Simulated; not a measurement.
# As4H12, r2SCAN: a self-consistent calculation at fixed positions

Program: an electronic-structure code (development build), plane waves with its own PAW datasets. The cell matches entry 1010133 of the Crystallography Open Database, at 1.014 times its volume per atom.

## Input

Lengths are in Å, energies in eV and positions fractional. Keys for the starting density, mixing and convergence are left out.

```yaml
crystal:
  lattice:
    - [6.428621, 0.0, 0.0]
    - [0.0, 6.428621, 0.0]
    - [0.0, 0.0, 6.428621]
  atoms:
    - { symbol: As, position: [0.25, 0.25, 0.25] }
    - { symbol: As, position: [0.25, 0.75, 0.75] }
    - { symbol: As, position: [0.75, 0.75, 0.25] }
    - { symbol: As, position: [0.75, 0.25, 0.75] }
    - { symbol: H, position: [0.184, 0.5, 0.0] }
    - { symbol: H, position: [0.0, 0.684, 0.5] }
    - { symbol: H, position: [0.816, 0.5, 0.0] }
    - { symbol: H, position: [0.0, 0.316, 0.5] }
    - { symbol: H, position: [0.0, 0.184, 0.5] }
    - { symbol: H, position: [0.5, 0.0, 0.684] }
    - { symbol: H, position: [0.0, 0.816, 0.5] }
    - { symbol: H, position: [0.5, 0.0, 0.316] }
    - { symbol: H, position: [0.316, 0.5, 0.0] }
    - { symbol: H, position: [0.5, 0.0, 0.184] }
    - { symbol: H, position: [0.684, 0.5, 0.0] }
    - { symbol: H, position: [0.5, 0.0, 0.816] }
kpoints:
  mp_grid: { grid: [3, 3, 3], shift: [0.5, 0.5, 0.5] }
magnetization:
  spin_polarized: false
scf:
  occupations: { method: gaussian, width: 0.0129 }
  lower_state_search: "off"
hamiltonian:
  pseudopotentials: { kind: paw }
  xc: r2scan
basis:
  ecutwfc: 500
```

## Result

- Free energy: -19633.7101 eV per cell, -1227.1069 eV per atom (its zero depends on the PAW datasets)
- Energy extrapolated to zero smearing: -19633.7084 eV per cell
- Valence electrons: 72
- k-points at the start of the run: 4
- Spin: not polarised

Electrons near each atom are the smooth valence density's integral over a sphere (radii in Å: As 1.40, H 0.66). The spheres may overlap, only waves up to 11 Å⁻¹ are summed, and the values aren't ionic charges.

| Atom | Electrons |
|---|---|
| As 1 | 13.54 |
| As 2 | 13.54 |
| As 3 | 13.54 |
| As 4 | 13.54 |
| H 5 | 0.68 |
| H 6 | 0.68 |
| H 7 | 0.68 |
| H 8 | 0.68 |
| H 9 | 0.68 |
| H 10 | 0.68 |
| H 11 | 0.68 |
| H 12 | 0.68 |
| H 13 | 0.68 |
| H 14 | 0.68 |
| H 15 | 0.68 |
| H 16 | 0.68 |

Long-wave Fourier components of the smooth valence density, as its integral over the cell times exp(-iG·r), in electrons:

| h k l | d, Å | Re | Im |
|---|---|---|---|
| 0 1 1 | 4.546 | -2.86 | 0.00 |
| 0 1 -1 | 4.546 | -2.86 | 0.00 |
| 1 0 1 | 4.546 | -2.86 | 0.00 |
| 1 0 -1 | 4.546 | -2.86 | 0.00 |
| 1 1 0 | 4.546 | -2.86 | 0.00 |
| 1 -1 0 | 4.546 | -2.86 | 0.00 |
| 1 1 1 | 3.712 | 0.00 | 45.0 |
| 1 1 -1 | 3.712 | 0.00 | -45.0 |
| 1 -1 1 | 3.712 | 0.00 | -45.0 |
| 1 -1 -1 | 3.712 | 0.00 | 45.0 |
| 0 0 2 | 3.214 | -38.3 | 0.00 |
| 0 2 0 | 3.214 | -38.3 | 0.00 |
| 2 0 0 | 3.214 | -38.3 | 0.00 |
| 0 1 2 | 2.875 | -4.18 | 0.00 |

This state isn't known to be the ground state.
